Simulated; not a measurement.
# Lu4Fe4O12, PBE +U: a self-consistent calculation at fixed positions

Program: an electronic-structure code (development build), plane waves with its own PAW datasets. The cell is a known structure type with other elements put in, at an estimated volume. It was generated, and needn't be a real material.

## Input

Lengths are in Å, energies in eV and positions fractional. Keys for the starting density, mixing and convergence are left out.

```yaml
crystal:
  lattice:
    - [2.66602006, 1.53923094, 4.76632182]
    - [-2.66602006, 4.61768184, 0.0]
    - [2.66602006, 7.69613274, -4.76632182]
  atoms:
    - { symbol: Lu, position: [0.421, 0.2105, 0.7895], spin: 0.0 }
    - { symbol: Lu, position: [0.921, 0.2105, 0.2895], spin: 0.0 }
    - { symbol: Lu, position: [0.421, 0.7105, 0.2895], spin: 0.0 }
    - { symbol: Lu, position: [0.921, 0.7105, 0.7895], spin: 0.0 }
    - { symbol: Fe, position: [0.0, 0.0, 0.0], spin: 4.0 }
    - { symbol: Fe, position: [0.5, 0.0, 0.5], spin: 4.0 }
    - { symbol: Fe, position: [0.0, 0.5, 0.5], spin: -4.0 }
    - { symbol: Fe, position: [0.5, 0.5, 0.0], spin: -4.0 }
    - { symbol: O, position: [0.217, 0.3997, 0.9035], spin: 0.0 }
    - { symbol: O, position: [0.717, 0.3997, 0.4035], spin: 0.0 }
    - { symbol: O, position: [0.0534, 0.1205, 0.7399], spin: 0.0 }
    - { symbol: O, position: [0.5534, 0.1205, 0.2399], spin: 0.0 }
    - { symbol: O, position: [0.3566, 0.7933, 0.0431], spin: 0.0 }
    - { symbol: O, position: [0.8566, 0.7933, 0.5431], spin: 0.0 }
    - { symbol: O, position: [0.0534, 0.8997, 0.2399], spin: 0.0 }
    - { symbol: O, position: [0.5534, 0.8997, 0.7399], spin: 0.0 }
    - { symbol: O, position: [0.3566, 0.6205, 0.5431], spin: 0.0 }
    - { symbol: O, position: [0.8566, 0.6205, 0.0431], spin: 0.0 }
    - { symbol: O, position: [0.217, 0.2933, 0.4035], spin: 0.0 }
    - { symbol: O, position: [0.717, 0.2933, 0.9035], spin: 0.0 }
kpoints:
  mp_grid: { grid: [3, 4, 3], shift: [0.0, 0.5, 0.5] }
magnetization:
  spin_polarized: true
scf:
  occupations: { method: fermi_dirac }
hamiltonian:
  pseudopotentials: { kind: paw }
  xc: pbe
  hubbard:
    projectors: all-electron-ortho-atomic
    sites: [{ species: Fe, l: d, u_eff: 6.42 }]
basis:
  ecutwfc: 420
```

## Result

- Free energy: -83667.3111 eV per cell, -4183.3656 eV per atom (its zero depends on the PAW datasets)
- Energy extrapolated to zero smearing: -83667.3111 eV per cell
- Valence electrons: 236
- k-points at the start of the run: 18
- Spin: collinear

Electrons near each atom are the smooth valence density's integral over a sphere (radii in Å: Lu 1.40, Fe 1.40, O 0.95). The spheres may overlap, only waves up to 11 Å⁻¹ are summed, and the values aren't ionic charges. The spin moments are the program's own, from other spheres that don't overlap.

| Atom | Electrons | Spin moment, μB |
|---|---|---|
| Lu 1 | 23.40 | 0.01 |
| Lu 2 | 23.40 | 0.01 |
| Lu 3 | 23.40 | -0.01 |
| Lu 4 | 23.40 | -0.01 |
| Fe 5 | 15.41 | 3.94 |
| Fe 6 | 15.41 | 3.94 |
| Fe 7 | 15.41 | -3.94 |
| Fe 8 | 15.41 | -3.94 |
| O 9 | 5.76 | -0.04 |
| O 10 | 5.76 | -0.04 |
| O 11 | 5.76 | -0.04 |
| O 12 | 5.76 | -0.04 |
| O 13 | 5.76 | -0.04 |
| O 14 | 5.76 | -0.04 |
| O 15 | 5.76 | 0.04 |
| O 16 | 5.76 | 0.04 |
| O 17 | 5.76 | 0.04 |
| O 18 | 5.76 | 0.04 |
| O 19 | 5.76 | 0.04 |
| O 20 | 5.76 | 0.04 |

Long-wave Fourier components of the smooth valence density, as its integral over the cell times exp(-iG·r), in electrons:

| h k l | d, Å | Re | Im |
|---|---|---|---|
| 1 1 1 | 3.879 | -14.2 | -43.3 |
| 1 -1 -1 | 3.879 | -14.2 | -43.3 |
| 0 0 2 | 3.879 | -14.2 | 43.3 |
| 1 1 -1 | 2.827 | 72.9 | 55.0 |
| 2 0 0 | 2.827 | 72.9 | 55.0 |
| 1 -1 -3 | 2.827 | 72.9 | 55.0 |
| 1 -1 1 | 2.666 | 81.6 | 0.00 |
| 0 2 2 | 2.666 | 81.6 | 0.00 |
| 1 1 3 | 2.666 | 81.6 | 0.00 |
| 2 0 -2 | 2.383 | 2.18 | -26.7 |
| 1 2 1 | 2.327 | 33.8 | -14.2 |
| 2 1 2 | 2.327 | -33.8 | 14.2 |
| 0 1 -2 | 2.327 | -33.8 | 14.2 |
| 2 -1 0 | 2.327 | 33.8 | -14.2 |

This state isn't known to be the ground state.
